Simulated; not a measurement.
# Gd3NIn, PBE: a self-consistent calculation at fixed positions

Program: an electronic-structure code (development build), plane waves with its own PAW datasets. The cell matches entry 1533897 of the Crystallography Open Database, at 1.012 times its volume per atom.

## Input

Lengths are in Å, energies in eV and positions fractional. Keys for the starting density, mixing and convergence are left out.

```yaml
crystal:
  lattice:
    - [4.882217, 0.0, 0.0]
    - [0.0, 4.882217, 0.0]
    - [0.0, 0.0, 4.882217]
  atoms:
    - { symbol: Gd, position: [0.5, 0.5, 0.0] }
    - { symbol: Gd, position: [0.0, 0.5, 0.5] }
    - { symbol: Gd, position: [0.5, 0.0, 0.5] }
    - { symbol: "N", position: [0.5, 0.5, 0.5] }
    - { symbol: In, position: [0.0, 0.0, 0.0] }
kpoints:
  mp_grid: { grid: [4, 4, 4], shift: [0.5, 0.5, 0.5] }
magnetization:
  spin_polarized: false
scf:
  occupations: { method: fermi_dirac }
  lower_state_search: "off"
hamiltonian:
  pseudopotentials: { kind: paw }
  xc: pbe
basis:
  ecutwfc: 420
```

## Result

- Free energy: -33962.0942 eV per cell, -6792.4188 eV per atom (its zero depends on the PAW datasets)
- Energy extrapolated to zero smearing: -33960.9177 eV per cell
- Valence electrons: 72
- k-points at the start of the run: 4
- Spin: not polarised

Electrons near each atom are the smooth valence density's integral over a sphere (radii in Å: Gd 1.40, N 1.02, In 1.40). The spheres may overlap, only waves up to 11 Å⁻¹ are summed, and the values aren't ionic charges.

| Atom | Electrons |
|---|---|
| Gd 1 | 15.92 |
| Gd 2 | 15.92 |
| Gd 3 | 15.92 |
| N 4 | 4.82 |
| In 5 | 11.53 |

Long-wave Fourier components of the smooth valence density, as its integral over the cell times exp(-iG·r), in electrons:

| h k l | d, Å | Re | Im |
|---|---|---|---|
| 0 0 1 | 4.882 | -8.24 | 0.00 |
| 0 1 0 | 4.882 | -8.24 | 0.00 |
| 1 0 0 | 4.882 | -8.24 | 0.00 |
| 0 1 1 | 3.452 | 0.64 | 0.00 |
| 0 1 -1 | 3.452 | 0.64 | 0.00 |
| 1 0 1 | 3.452 | 0.64 | 0.00 |
| 1 0 -1 | 3.452 | 0.64 | 0.00 |
| 1 1 0 | 3.452 | 0.64 | 0.00 |
| 1 -1 0 | 3.452 | 0.64 | 0.00 |
| 1 1 1 | 2.819 | 33.7 | 0.00 |
| 1 1 -1 | 2.819 | 33.7 | 0.00 |
| 1 -1 1 | 2.819 | 33.7 | 0.00 |
| 1 -1 -1 | 2.819 | 33.7 | 0.00 |
| 0 0 2 | 2.441 | 34.8 | 0.00 |

This state isn't known to be the ground state.
